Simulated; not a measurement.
# In4Sb4Ca2, PBE: a self-consistent calculation at fixed positions

Program: an electronic-structure code (development build), plane waves with its own PAW datasets. The cell is disordered. It was generated, and needn't be a real material.

## Input

Lengths are in Å, energies in eV and positions fractional. Keys for the starting density, mixing and convergence are left out.

```yaml
crystal:
  lattice:
    - [7.015187, 0.7947, 0.805326]
    - [-1.024019, 7.119722, -0.132751]
    - [-1.135511, -0.372053, 6.27771]
  atoms:
    - { symbol: In, position: [0.400278, 0.473575, 0.333731] }
    - { symbol: In, position: [0.967423, 0.418556, 0.385108] }
    - { symbol: In, position: [0.79161, 0.559248, 0.84181] }
    - { symbol: In, position: [0.726921, 0.767752, 0.421496] }
    - { symbol: Sb, position: [0.052637, 0.041804, 0.576073] }
    - { symbol: Sb, position: [0.08454, 0.776293, 0.161949] }
    - { symbol: Sb, position: [0.414493, 0.045479, 0.339991] }
    - { symbol: Sb, position: [0.382072, 0.918202, 0.867962] }
    - { symbol: Ca, position: [0.258509, 0.463728, 0.823548] }
    - { symbol: Ca, position: [0.806729, 0.11595, 0.995151] }
kpoints:
  mp_grid: { grid: [3, 3, 3], shift: [0.5, 0.5, 0.0] }
magnetization:
  spin_polarized: false
scf:
  occupations: { method: fermi_dirac }
  lower_state_search: "off"
hamiltonian:
  pseudopotentials: { kind: paw }
  xc: pbe
basis:
  ecutwfc: 420
```

## Result

- Free energy: -51963.5606 eV per cell, -5196.3561 eV per atom (its zero depends on the PAW datasets)
- Energy extrapolated to zero smearing: -51963.4361 eV per cell
- Valence electrons: 132
- k-points at the start of the run: 14
- Spin: not polarised

Electrons near each atom are the smooth valence density's integral over a sphere (radii in Å: In 1.40, Sb 1.40, Ca 1.40). The spheres may overlap, only waves up to 11 Å⁻¹ are summed, and the values aren't ionic charges.

| Atom | Electrons |
|---|---|
| In 1 | 11.38 |
| In 2 | 11.41 |
| In 3 | 11.35 |
| In 4 | 11.40 |
| Sb 5 | 13.04 |
| Sb 6 | 13.07 |
| Sb 7 | 13.00 |
| Sb 8 | 13.01 |
| Ca 9 | 8.35 |
| Ca 10 | 8.33 |

Long-wave Fourier components of the smooth valence density, as its integral over the cell times exp(-iG·r), in electrons:

| h k l | d, Å | Re | Im |
|---|---|---|---|
| 0 1 0 | 7.181 | 6.67 | 13.0 |
| 1 0 0 | 7.084 | 8.66 | -9.36 |
| 0 0 1 | 6.366 | -8.71 | -11.8 |
| 1 -1 0 | 5.135 | -2.37 | -9.15 |
| 1 1 0 | 4.955 | -9.26 | -9.01 |
| 1 0 -1 | 4.915 | 0.12 | -2.07 |
| 0 1 -1 | 4.894 | -3.22 | 5.28 |
| 0 1 1 | 4.643 | 2.38 | 7.91 |
| 1 0 1 | 4.573 | -6.46 | 1.47 |
| 1 1 -1 | 4.087 | -5.30 | 5.38 |
| 1 -1 -1 | 4.026 | -16.5 | -7.73 |
| 1 -1 1 | 3.969 | -26.1 | -0.64 |
| 1 1 1 | 3.755 | 27.5 | 9.90 |
| 0 2 0 | 3.590 | 29.9 | 4.14 |

This state isn't known to be the ground state.
